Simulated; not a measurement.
# W2Te2, PBE: a self-consistent calculation at fixed positions

Program: an electronic-structure code (development build), plane waves with its own PAW datasets. The cell is a known structure type with other elements put in, then strained and with its atoms displaced. It was generated, and needn't be a real material.

## Input

Lengths are in Å, energies in eV and positions fractional. Keys for the starting density, mixing and convergence are left out.

```yaml
crystal:
  lattice:
    - [4.090176, -0.017815, 0.062049]
    - [-2.060516, 3.604307, -0.015379]
    - [0.096806, 0.028186, 6.476957]
  atoms:
    - { symbol: W, position: [0.986595, 0.01094, 0.994985] }
    - { symbol: W, position: [0.021595, 0.026889, 0.507281] }
    - { symbol: Te, position: [0.337462, 0.685447, 0.248398] }
    - { symbol: Te, position: [0.666938, 0.331906, 0.747217] }
kpoints:
  mp_grid: { grid: [5, 5, 3], shift: [0.0, 0.0, 0.0] }
magnetization:
  spin_polarized: false
scf:
  occupations: { method: fermi_dirac }
  lower_state_search: "off"
hamiltonian:
  pseudopotentials: { kind: paw }
  xc: pbe
basis:
  ecutwfc: 420
```

## Result

- Free energy: -34725.1581 eV per cell, -8681.2895 eV per atom (its zero depends on the PAW datasets)
- Energy extrapolated to zero smearing: -34725.0318 eV per cell
- Valence electrons: 60
- k-points at the start of the run: 38
- Spin: not polarised

Electrons near each atom are the smooth valence density's integral over a sphere (radii in Å: W 1.40, Te 1.40). The spheres may overlap, only waves up to 11 Å⁻¹ are summed, and the values aren't ionic charges.

| Atom | Electrons |
|---|---|
| W 1 | 12.23 |
| W 2 | 12.23 |
| Te 3 | 14.19 |
| Te 4 | 14.23 |

Long-wave Fourier components of the smooth valence density, as its integral over the cell times exp(-iG·r), in electrons:

| h k l | d, Å | Re | Im |
|---|---|---|---|
| 0 0 1 | 6.475 | -0.10 | 0.94 |
| 0 1 0 | 3.595 | 7.80 | -1.56 |
| 1 -1 0 | 3.568 | 5.62 | 1.15 |
| 1 0 0 | 3.541 | 6.27 | -0.29 |
| 0 0 2 | 3.237 | -4.03 | -0.79 |
| 0 1 1 | 3.155 | 17.6 | 0.70 |
| 1 -1 1 | 3.154 | 16.2 | 2.45 |
| 1 0 1 | 3.147 | -16.6 | 2.34 |
| 0 1 -1 | 3.131 | -17.2 | 1.34 |
| 1 -1 -1 | 3.096 | -16.0 | -0.11 |
| 1 0 -1 | 3.067 | 16.4 | 0.62 |
| 1 0 2 | 2.426 | 18.6 | -0.30 |
| 1 -1 2 | 2.424 | 18.9 | 1.39 |
| 0 1 2 | 2.416 | 17.3 | -1.65 |

This state isn't known to be the ground state.
